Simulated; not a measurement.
# S4Te2, PBE: a self-consistent calculation at fixed positions

Program: an electronic-structure code (development build), plane waves with its own PAW datasets. The cell is a known structure type with other elements put in, at an estimated volume. It was generated, and needn't be a real material.

## Input

Lengths are in Å, energies in eV and positions fractional. Keys for the starting density, mixing and convergence are left out.

```yaml
crystal:
  lattice:
    - [5.604119, 0.0, 0.0]
    - [0.0, 5.604119, 0.0]
    - [0.0, 0.0, 4.411828]
  atoms:
    - { symbol: S, position: [0.327, 0.327, 0.0] }
    - { symbol: S, position: [0.173, 0.827, 0.5] }
    - { symbol: S, position: [0.673, 0.673, 0.0] }
    - { symbol: S, position: [0.827, 0.173, 0.5] }
    - { symbol: Te, position: [0.0, 0.0, 0.0] }
    - { symbol: Te, position: [0.5, 0.5, 0.5] }
kpoints:
  mp_grid: { grid: [3, 3, 4], shift: [0.5, 0.5, 0.5] }
magnetization:
  spin_polarized: false
scf:
  occupations: { method: fermi_dirac, width: 0.0514 }
  lower_state_search: "off"
hamiltonian:
  pseudopotentials: { kind: paw }
  xc: pbe
basis:
  ecutwfc: 420
```

## Result

- Free energy: -17565.9410 eV per cell, -2927.6568 eV per atom (its zero depends on the PAW datasets)
- Energy extrapolated to zero smearing: -17565.9329 eV per cell
- Valence electrons: 56
- k-points at the start of the run: 6
- Spin: not polarised

Electrons near each atom are the smooth valence density's integral over a sphere (radii in Å: S 1.32, Te 1.40). The spheres may overlap, only waves up to 11 Å⁻¹ are summed, and the values aren't ionic charges.

| Atom | Electrons |
|---|---|
| S 1 | 5.31 |
| S 2 | 5.31 |
| S 3 | 5.31 |
| S 4 | 5.31 |
| Te 5 | 14.00 |
| Te 6 | 14.00 |

Long-wave Fourier components of the smooth valence density, as its integral over the cell times exp(-iG·r), in electrons:

| h k l | d, Å | Re | Im |
|---|---|---|---|
| 1 1 0 | 3.963 | 25.6 | 0.00 |
| 1 -1 0 | 3.963 | 25.6 | 0.00 |
| 0 1 1 | 3.466 | 14.7 | 0.00 |
| 0 1 -1 | 3.466 | 14.7 | 0.00 |
| 1 0 1 | 3.466 | 14.7 | 0.00 |
| 1 0 -1 | 3.466 | 14.7 | 0.00 |
| 1 1 1 | 2.948 | -8.00 | 0.00 |
| 1 1 -1 | 2.948 | -8.00 | 0.00 |
| 1 -1 1 | 2.948 | 8.00 | 0.00 |
| 1 -1 -1 | 2.948 | 8.00 | 0.00 |
| 0 2 0 | 2.802 | 12.4 | 0.00 |
| 2 0 0 | 2.802 | 12.4 | 0.00 |
| 1 2 0 | 2.506 | 5.16 | 0.00 |
| 1 -2 0 | 2.506 | -5.16 | 0.00 |

This state isn't known to be the ground state.
